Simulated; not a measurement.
# Er2SO2, PBE: a self-consistent calculation at fixed positions

Program: an electronic-structure code (development build), plane waves with its own PAW datasets. The cell is a known structure type with other elements put in, at an estimated volume. It was generated, and needn't be a real material.

## Input

Lengths are in Å, energies in eV and positions fractional. Keys for the starting density, mixing and convergence are left out.

```yaml
crystal:
  lattice:
    - [3.751525, 0.0, 0.0]
    - [-1.875763, 3.248919, 0.0]
    - [0.0, 0.0, 6.545896]
  atoms:
    - { symbol: Er, position: [0.3333, 0.6667, 0.29] }
    - { symbol: Er, position: [0.6667, 0.3333, 0.71] }
    - { symbol: S, position: [0.0, 0.0, 0.0] }
    - { symbol: O, position: [0.3333, 0.6667, 0.64] }
    - { symbol: O, position: [0.6667, 0.3333, 0.36] }
kpoints:
  mp_grid: { grid: [6, 6, 3], shift: [0.0, 0.0, 0.5] }
magnetization:
  spin_polarized: false
scf:
  occupations: { method: fermi_dirac }
  lower_state_search: "off"
hamiltonian:
  pseudopotentials: { kind: paw }
  xc: pbe
basis:
  ecutwfc: 420
```

## Result

- Free energy: -26217.6774 eV per cell, -5243.5355 eV per atom (its zero depends on the PAW datasets)
- Energy extrapolated to zero smearing: -26217.1603 eV per cell
- Valence electrons: 62
- k-points at the start of the run: 34
- Spin: not polarised

Electrons near each atom are the smooth valence density's integral over a sphere (radii in Å: Er 1.40, S 1.32, O 0.95). The spheres may overlap, only waves up to 11 Å⁻¹ are summed, and the values aren't ionic charges.

| Atom | Electrons |
|---|---|
| Er 1 | 20.15 |
| Er 2 | 20.15 |
| S 3 | 5.35 |
| O 4 | 5.72 |
| O 5 | 5.72 |

Long-wave Fourier components of the smooth valence density, as its integral over the cell times exp(-iG·r), in electrons:

| h k l | d, Å | Re | Im |
|---|---|---|---|
| 0 0 1 | 6.546 | -11.9 | 0.00 |
| 0 0 2 | 3.273 | -25.5 | 0.00 |
| 0 1 0 | 3.249 | -17.0 | 0.00 |
| 1 0 0 | 3.249 | -17.0 | 0.00 |
| 1 -1 0 | 3.249 | -17.0 | 0.00 |
| 0 1 1 | 2.910 | 26.9 | 0.00 |
| 0 1 -1 | 2.910 | -8.96 | 0.00 |
| 1 0 1 | 2.910 | -8.96 | 0.00 |
| 1 0 -1 | 2.910 | 26.9 | 0.00 |
| 1 -1 1 | 2.910 | 26.9 | 0.00 |
| 1 -1 -1 | 2.910 | -8.95 | 0.00 |
| 0 1 2 | 2.306 | 8.71 | 0.00 |
| 0 1 -2 | 2.306 | 16.1 | 0.00 |
| 1 0 2 | 2.306 | 16.1 | 0.00 |

This state isn't known to be the ground state.
